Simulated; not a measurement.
# Sm2Se8Ge2K2, revPBE: a self-consistent calculation at fixed positions

Program: an electronic-structure code (development build), plane waves with its own PAW datasets. The cell is a slab in vacuum. It was generated, and needn't be a real material.

## Input

Lengths are in Å, energies in eV and positions fractional. Keys for the starting density, mixing and convergence are left out.

```yaml
crystal:
  lattice:
    - [8.768648, 0.0, 0.0]
    - [-2.090165, 6.29585, 0.0]
    - [0.0, 0.0, 22.25228767]
  atoms:
    - { symbol: Sm, position: [0.4644, 0.269363, 0.6180168] }
    - { symbol: Sm, position: [0.567297, 0.731855, 0.47118657] }
    - { symbol: Se, position: [0.723122, 0.493028, 0.53679138] }
    - { symbol: Se, position: [0.290668, 0.508928, 0.38828937] }
    - { symbol: Se, position: [0.722809, 0.528814, 0.3819832] }
    - { symbol: Se, position: [0.272226, 0.452792, 0.52841123] }
    - { symbol: Ge, position: [0.674703, 0.285213, 0.45792566] }
    - { symbol: Ge, position: [0.322844, 0.713036, 0.61021044] }
    - { symbol: Se, position: [0.171207, 0.909032, 0.60805381] }
    - { symbol: Se, position: [0.837791, 0.103473, 0.4537344] }
    - { symbol: Se, position: [0.407421, 0.073417, 0.4372299] }
    - { symbol: Se, position: [0.580589, 0.927223, 0.59312663] }
    - { symbol: K, position: [0.071102, 0.763317, 0.45857108] }
    - { symbol: K, position: [0.945104, 0.230122, 0.61049458] }
kpoints:
  mp_grid: { grid: [2, 3, 1], shift: [0.0, 0.0, 0.0] }
magnetization:
  spin_polarized: false
scf:
  occupations: { method: fermi_dirac }
  lower_state_search: "off"
hamiltonian:
  pseudopotentials: { kind: paw }
  xc: revpbe
efield:
  axis: 3
  dipole_correction: true
  amplitude: 0.217
basis:
  ecutwfc: 420
```

## Result

- Free energy: -71971.5643 eV per cell, -5140.8260 eV per atom (its zero depends on the PAW datasets)
- Energy extrapolated to zero smearing: -71970.7412 eV per cell
- Valence electrons: 206
- k-points at the start of the run: 4
- Spin: not polarised

Electrons near each atom are the smooth valence density's integral over a sphere (radii in Å: Sm 1.40, Se 1.40, Ge 1.40, K 1.40). The spheres may overlap, only waves up to 11 Å⁻¹ are summed, and the values aren't ionic charges.

| Atom | Electrons |
|---|---|
| Sm 1 | 13.69 |
| Sm 2 | 13.68 |
| Se 3 | 15.31 |
| Se 4 | 14.71 |
| Se 5 | 15.04 |
| Se 6 | 15.01 |
| Ge 7 | 13.66 |
| Ge 8 | 13.32 |
| Se 9 | 15.27 |
| Se 10 | 15.25 |
| Se 11 | 14.97 |
| Se 12 | 15.20 |
| K 13 | 7.82 |
| K 14 | 7.82 |

Long-wave Fourier components of the smooth valence density, as its integral over the cell times exp(-iG·r), in electrons:

| h k l | d, Å | Re | Im |
|---|---|---|---|
| 0 0 1 | 22.252 | -177 | 9.69 |
| 0 0 2 | 11.126 | 104 | -11.6 |
| 1 0 0 | 8.322 | -45.9 | 0.53 |
| 1 0 1 | 7.795 | 55.0 | -7.41 |
| 1 0 -1 | 7.795 | 23.4 | -1.21 |
| 0 0 3 | 7.417 | -21.5 | 2.82 |
| 1 0 2 | 6.664 | -46.4 | 17.3 |
| 1 0 -2 | 6.664 | 1.76 | 9.38 |
| 0 1 0 | 6.296 | -14.5 | -2.14 |
| 0 1 1 | 6.058 | 8.42 | 21.0 |
| 0 1 -1 | 6.058 | 15.7 | -15.6 |
| 1 -1 0 | 6.015 | -14.6 | -1.97 |
| 1 -1 1 | 5.806 | 12.2 | -7.89 |
| 1 -1 -1 | 5.806 | 13.1 | 7.90 |

This state isn't known to be the ground state.
